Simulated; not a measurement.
# Cd2Sn2Te4, r2SCAN: a self-consistent calculation at fixed positions

Program: an electronic-structure code (development build), plane waves with its own PAW datasets. The cell is a known structure type with other elements put in, at an estimated volume. It was generated, and needn't be a real material.

## Input

Lengths are in Å, energies in eV and positions fractional. Keys for the starting density, mixing and convergence are left out.

```yaml
crystal:
  lattice:
    - [-4.166091, 4.166091, 3.635953]
    - [4.166091, -4.166091, 3.635953]
    - [4.166091, 4.166091, -3.635953]
  atoms:
    - { symbol: Cd, position: [0.25, 0.25, 0.0] }
    - { symbol: Cd, position: [0.75, 0.75, 0.0] }
    - { symbol: Sn, position: [0.75, 0.25, 0.5] }
    - { symbol: Sn, position: [0.25, 0.75, 0.5] }
    - { symbol: Te, position: [0.68, 0.18, 0.86] }
    - { symbol: Te, position: [0.18, 0.32, 0.5] }
    - { symbol: Te, position: [0.32, 0.82, 0.14] }
    - { symbol: Te, position: [0.82, 0.68, 0.5] }
kpoints:
  mp_grid: { grid: [4, 4, 3], shift: [0.5, 0.5, 0.0] }
magnetization:
  spin_polarized: false
scf:
  occupations: { method: fermi_dirac }
  lower_state_search: "off"
hamiltonian:
  pseudopotentials: { kind: paw }
  xc: r2scan
basis:
  ecutwfc: 500
```

## Result

- Free energy: -56593.0292 eV per cell, -7074.1287 eV per atom (its zero depends on the PAW datasets)
- Energy extrapolated to zero smearing: -56592.9810 eV per cell
- Valence electrons: 132
- k-points at the start of the run: 16
- Spin: not polarised

Electrons near each atom are the smooth valence density's integral over a sphere (radii in Å: Cd 1.40, Sn 1.40, Te 1.40). The spheres may overlap, only waves up to 11 Å⁻¹ are summed, and the values aren't ionic charges.

| Atom | Electrons |
|---|---|
| Cd 1 | 18.57 |
| Cd 2 | 18.57 |
| Sn 3 | 12.25 |
| Sn 4 | 12.25 |
| Te 5 | 14.10 |
| Te 6 | 14.09 |
| Te 7 | 14.10 |
| Te 8 | 14.09 |

Long-wave Fourier components of the smooth valence density, as its integral over the cell times exp(-iG·r), in electrons:

| h k l | d, Å | Re | Im |
|---|---|---|---|
| 0 0 1 | 5.892 | 2.18 | 0.00 |
| 1 -1 0 | 5.892 | 2.18 | 0.00 |
| 1 -1 1 | 4.166 | 22.2 | 0.00 |
| 1 -1 -1 | 4.166 | 22.2 | 0.00 |
| 1 1 -1 | 3.636 | -5.10 | 0.00 |
| 0 1 1 | 3.316 | 28.5 | 0.00 |
| 0 1 -2 | 3.316 | -28.5 | 0.00 |
| 1 0 1 | 3.316 | -28.5 | 0.00 |
| 1 0 -2 | 3.316 | 28.5 | 0.00 |
| 1 -2 0 | 3.316 | -28.5 | 0.00 |
| 1 -2 1 | 3.316 | 28.5 | 0.00 |
| 2 -1 0 | 3.316 | 28.5 | 0.00 |
| 2 -1 -1 | 3.316 | -28.5 | 0.00 |
| 0 2 -1 | 3.094 | -17.8 | 0.00 |

This state isn't known to be the ground state.
